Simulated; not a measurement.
# W2Ru6LaPb3, PBE: a self-consistent calculation at fixed positions

Program: an electronic-structure code (development build), plane waves with its own PAW datasets. The cell is a stack of two films. It was generated, and needn't be a real material.

## Input

Lengths are in Å, energies in eV and positions fractional. Keys for the starting density, mixing and convergence are left out.

```yaml
crystal:
  lattice:
    - [4.713885, 0.007031, -0.028159]
    - [0.007869, 5.216644, 0.010537]
    - [-0.062574, 0.020922, 10.185123]
  atoms:
    - { symbol: W, position: [0.419334, 0.111296, 0.07883] }
    - { symbol: W, position: [0.922051, 0.17916, 0.37254] }
    - { symbol: Ru, position: [0.428374, 0.634643, 0.069826] }
    - { symbol: Ru, position: [0.941661, 0.872934, 0.141539] }
    - { symbol: Ru, position: [0.460545, 0.874285, 0.303018] }
    - { symbol: Ru, position: [0.947955, 0.654069, 0.373854] }
    - { symbol: Ru, position: [0.405277, 0.377108, 0.292911] }
    - { symbol: Ru, position: [0.937586, 0.386142, 0.156731] }
    - { symbol: La, position: [0.434064, 0.316369, 0.624438] }
    - { symbol: Pb, position: [0.427943, 0.795574, 0.854727] }
    - { symbol: Pb, position: [0.929335, 0.315213, 0.863503] }
    - { symbol: Pb, position: [0.958797, 0.799163, 0.634099] }
kpoints:
  mp_grid: { grid: [4, 4, 2], shift: [0.0, 0.0, 0.5] }
magnetization:
  spin_polarized: false
scf:
  occupations: { method: fermi_dirac }
  lower_state_search: "off"
hamiltonian:
  pseudopotentials: { kind: paw }
  xc: pbe
basis:
  ecutwfc: 420
```

## Result

- Free energy: -98006.5931 eV per cell, -8167.2161 eV per atom (its zero depends on the PAW datasets)
- Energy extrapolated to zero smearing: -98006.3906 eV per cell
- Valence electrons: 177
- k-points at the start of the run: 16
- Spin: not polarised

Electrons near each atom are the smooth valence density's integral over a sphere (radii in Å: W 1.40, Ru 1.40, La 1.40, Pb 1.40). The spheres may overlap, only waves up to 11 Å⁻¹ are summed, and the values aren't ionic charges.

| Atom | Electrons |
|---|---|
| W 1 | 12.55 |
| W 2 | 12.51 |
| Ru 3 | 15.54 |
| Ru 4 | 15.25 |
| Ru 5 | 15.22 |
| Ru 6 | 15.31 |
| Ru 7 | 15.39 |
| Ru 8 | 15.42 |
| La 9 | 8.18 |
| Pb 10 | 12.33 |
| Pb 11 | 12.01 |
| Pb 12 | 12.11 |

Long-wave Fourier components of the smooth valence density, as its integral over the cell times exp(-iG·r), in electrons:

| h k l | d, Å | Re | Im |
|---|---|---|---|
| 0 0 1 | 10.184 | 15.3 | -49.7 |
| 0 1 0 | 5.217 | -5.11 | 9.07 |
| 0 0 2 | 5.092 | -21.2 | -2.18 |
| 1 0 0 | 4.714 | 5.34 | -2.66 |
| 0 1 1 | 4.651 | -1.98 | 2.93 |
| 0 1 -1 | 4.635 | 2.10 | -2.61 |
| 1 0 -1 | 4.298 | -13.4 | -6.51 |
| 1 0 1 | 4.258 | -14.2 | -6.90 |
| 0 1 2 | 3.651 | 4.85 | -1.16 |
| 0 1 -2 | 3.636 | -3.38 | 5.45 |
| 1 1 0 | 3.503 | -1.96 | -3.15 |
| 1 -1 0 | 3.492 | -6.49 | 4.61 |
| 1 0 -2 | 3.480 | 1.10 | 1.96 |
| 1 0 2 | 3.438 | -2.80 | -2.85 |

This state isn't known to be the ground state.
